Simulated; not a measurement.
# Sb2I6, LDA: a self-consistent calculation at fixed positions

Program: an electronic-structure code (development build), plane waves with its own PAW datasets. The cell is a known structure type with other elements put in, then strained and with its atoms displaced. It was generated, and needn't be a real material.

## Input

Lengths are in Å, energies in eV and positions fractional. Keys for the starting density, mixing and convergence are left out.

```yaml
crystal:
  lattice:
    - [3.170782, -2.490551, -6.001735]
    - [-0.002675, 4.019027, -6.003923]
    - [5.149094, 6.495868, -0.007978]
  atoms:
    - { symbol: Sb, position: [0.208098, 0.605109, 0.595074] }
    - { symbol: Sb, position: [0.797094, 0.40151, 0.389231] }
    - { symbol: I, position: [0.423942, 0.823414, 0.254258] }
    - { symbol: I, position: [0.743901, 0.17171, 0.249287] }
    - { symbol: I, position: [0.066157, 0.514961, 0.2477] }
    - { symbol: I, position: [0.568894, 0.185901, 0.766255] }
    - { symbol: I, position: [0.257349, 0.80804, 0.75269] }
    - { symbol: I, position: [0.956667, 0.486832, 0.74679] }
kpoints:
  mp_grid: { grid: [3, 4, 3], shift: [0.5, 0.5, 0.0] }
magnetization:
  spin_polarized: false
scf:
  occupations: { method: fermi_dirac }
  lower_state_search: "off"
hamiltonian:
  pseudopotentials: { kind: paw }
  xc: lda
basis:
  ecutwfc: 420
```

## Result

- Free energy: -56806.6910 eV per cell, -7100.8364 eV per atom (its zero depends on the PAW datasets)
- Energy extrapolated to zero smearing: -56806.6909 eV per cell
- Valence electrons: 132
- k-points at the start of the run: 18
- Spin: not polarised

Electrons near each atom are the smooth valence density's integral over a sphere (radii in Å: Sb 1.40, I 1.40). The spheres may overlap, only waves up to 11 Å⁻¹ are summed, and the values aren't ionic charges.

| Atom | Electrons |
|---|---|
| Sb 1 | 13.40 |
| Sb 2 | 13.23 |
| I 3 | 15.14 |
| I 4 | 15.14 |
| I 5 | 15.15 |
| I 6 | 15.17 |
| I 7 | 15.19 |
| I 8 | 15.19 |

Long-wave Fourier components of the smooth valence density, as its integral over the cell times exp(-iG·r), in electrons:

| h k l | d, Å | Re | Im |
|---|---|---|---|
| 0 0 1 | 7.171 | -19.8 | -1.08 |
| 1 0 0 | 6.029 | 6.97 | -2.69 |
| 0 1 1 | 6.011 | 10.3 | -3.84 |
| 1 1 0 | 6.001 | 9.14 | 3.30 |
| 0 1 0 | 5.420 | -24.3 | 0.96 |
| 1 1 1 | 5.415 | -23.9 | 1.74 |
| 1 0 -1 | 5.403 | -26.9 | 1.37 |
| 1 0 1 | 4.095 | 12.4 | 0.94 |
| 0 1 2 | 4.075 | 13.0 | 2.11 |
| 1 1 -1 | 4.072 | 9.57 | 1.18 |
| 1 -1 -1 | 3.621 | -9.86 | -1.68 |
| 2 1 0 | 3.615 | -18.4 | 0.61 |
| 1 2 1 | 3.612 | -14.0 | -0.26 |
| 0 0 2 | 3.586 | -63.4 | 2.97 |

This state isn't known to be the ground state.
